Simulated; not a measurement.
# K2PtS2, r2SCAN: a self-consistent calculation at fixed positions

Program: an electronic-structure code (development build), plane waves with its own PAW datasets. The cell is disordered. It was generated, and needn't be a real material.

## Input

Lengths are in Å, energies in eV and positions fractional. Keys for the starting density, mixing and convergence are left out.

```yaml
crystal:
  lattice:
    - [5.487564, 0.441198, 0.456292]
    - [-0.007291, 4.775774, 0.065438]
    - [-0.462747, 0.356388, 4.567732]
  atoms:
    - { symbol: K, position: [0.940584, 0.660836, 0.329604] }
    - { symbol: K, position: [0.464828, 0.285943, 0.092708] }
    - { symbol: Pt, position: [0.95851, 0.234718, 0.868386] }
    - { symbol: S, position: [0.286714, 0.039518, 0.605984] }
    - { symbol: S, position: [0.462861, 0.620101, 0.557525] }
kpoints:
  mp_grid: { grid: [3, 4, 4], shift: [0.0, 0.5, 0.0] }
magnetization:
  spin_polarized: false
scf:
  occupations: { method: fermi_dirac }
  lower_state_search: "off"
hamiltonian:
  pseudopotentials: { kind: paw }
  xc: r2scan
basis:
  ecutwfc: 500
```

## Result

- Free energy: -17433.7441 eV per cell, -3486.7488 eV per atom (its zero depends on the PAW datasets)
- Energy extrapolated to zero smearing: -17433.7301 eV per cell
- Valence electrons: 48
- k-points at the start of the run: 24
- Spin: not polarised

Electrons near each atom are the smooth valence density's integral over a sphere (radii in Å: K 1.40, Pt 1.40, S 1.32). The spheres may overlap, only waves up to 11 Å⁻¹ are summed, and the values aren't ionic charges.

| Atom | Electrons |
|---|---|
| K 1 | 7.92 |
| K 2 | 8.03 |
| Pt 3 | 16.93 |
| S 4 | 5.38 |
| S 5 | 5.34 |

Long-wave Fourier components of the smooth valence density, as the integral over the cell of the density times exp(-iG·r), in electrons:

| h k l | d, Å | Re | Im |
|---|---|---|---|
| 1 0 0 | 5.506 | 8.91 | -0.70 |
| 0 1 0 | 4.741 | -2.72 | -13.6 |
| 0 0 1 | 4.585 | 4.83 | 5.17 |
| 1 1 0 | 3.745 | 1.16 | -7.41 |
| 1 0 -1 | 3.557 | 3.65 | -2.34 |
| 1 0 1 | 3.491 | 5.33 | 8.79 |
| 0 1 1 | 3.459 | 11.0 | -11.4 |
| 1 -1 0 | 3.457 | 1.42 | 1.09 |
| 0 1 -1 | 3.153 | -8.24 | -20.2 |
| 1 1 1 | 2.990 | 18.0 | 5.20 |
| 1 -1 -1 | 2.872 | 13.2 | 6.88 |
| 1 1 -1 | 2.819 | -10.5 | -7.16 |
| 2 0 0 | 2.753 | 16.5 | 12.1 |
| 1 -1 1 | 2.661 | -12.6 | 4.10 |

This state isn't known to be the ground state.
